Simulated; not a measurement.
# Sn2Cu6, PBE +U: a self-consistent calculation at fixed positions

Program: an electronic-structure code (development build), plane waves with its own PAW datasets. The cell is a crystal's, with a point defect. It was generated, and needn't be a real material.

## Input

Lengths are in Å, energies in eV and positions fractional. Keys for the starting density, mixing and convergence are left out.

```yaml
crystal:
  lattice:
    - [5.480785, -0.056645, -0.010097]
    - [-0.044573, 4.359634, 0.023282]
    - [-0.008718, 0.025546, 4.800868]
  atoms:
    - { symbol: Sn, position: [0.003763, 0.541389, 0.678182] }
    - { symbol: Cu, position: [0.520096, 0.007276, 0.343984], spin: 1.0 }
    - { symbol: Sn, position: [0.990399, 0.987249, 0.332804] }
    - { symbol: Cu, position: [0.494514, 0.468795, 0.651608], spin: 1.0 }
    - { symbol: Cu, position: [0.248358, 0.040433, 0.827469], spin: 1.0 }
    - { symbol: Cu, position: [0.748999, 0.024434, 0.854053], spin: 1.0 }
    - { symbol: Cu, position: [0.74803, 0.452159, 0.167389], spin: 1.0 }
    - { symbol: Cu, position: [0.2349, 0.474967, 0.170531], spin: 1.0 }
kpoints:
  mp_grid: { grid: [4, 4, 4], shift: [0.5, 0.0, 0.5] }
magnetization:
  spin_polarized: true
scf:
  occupations: { method: cold, width: 0.1861 }
  lower_state_search: "off"
hamiltonian:
  pseudopotentials: { kind: paw }
  xc: pbe
  hubbard:
    projectors: all-electron-ortho-atomic
    sites: [{ species: Cu, l: d, u_eff: 6.44 }]
basis:
  ecutwfc: 420
```

## Result

- Free energy: -51794.1904 eV per cell, -6474.2738 eV per atom (its zero depends on the PAW datasets)
- Energy extrapolated to zero smearing: -51794.1939 eV per cell
- Valence electrons: 142
- k-points at the start of the run: 32
- Spin: collinear, with every site's spin moment under 0.01 μB

Electrons near each atom are the smooth valence density's integral over a sphere (radii in Å: Sn 1.40, Cu 1.40). The spheres may overlap, only waves up to 11 Å⁻¹ are summed, and the values aren't ionic charges.

| Atom | Electrons |
|---|---|
| Sn 1 | 12.62 |
| Cu 2 | 18.59 |
| Sn 3 | 12.63 |
| Cu 4 | 18.57 |
| Cu 5 | 18.67 |
| Cu 6 | 18.70 |
| Cu 7 | 18.71 |
| Cu 8 | 18.65 |

Long-wave Fourier components of the smooth valence density, as its integral over the cell times exp(-iG·r), in electrons:

| h k l | d, Å | Re | Im |
|---|---|---|---|
| 1 0 0 | 5.480 | -10.1 | 2.09 |
| 0 0 1 | 4.801 | 5.27 | -1.08 |
| 0 1 0 | 4.359 | 0.84 | -14.7 |
| 1 0 -1 | 3.617 | 5.55 | 2.15 |
| 1 0 1 | 3.605 | 13.8 | 0.93 |
| 1 -1 0 | 3.446 | -1.76 | -2.61 |
| 1 1 0 | 3.378 | -0.46 | 10.5 |
| 0 1 1 | 3.244 | 0.80 | 4.96 |
| 0 1 -1 | 3.210 | 1.51 | -16.5 |
| 1 -1 -1 | 2.813 | -7.94 | -10.2 |
| 1 -1 1 | 2.785 | 3.87 | 17.7 |
| 1 1 1 | 2.770 | -0.89 | 4.83 |
| 1 1 -1 | 2.755 | -0.40 | -10.3 |
| 2 0 0 | 2.740 | -13.3 | -5.45 |

This state isn't known to be the ground state.
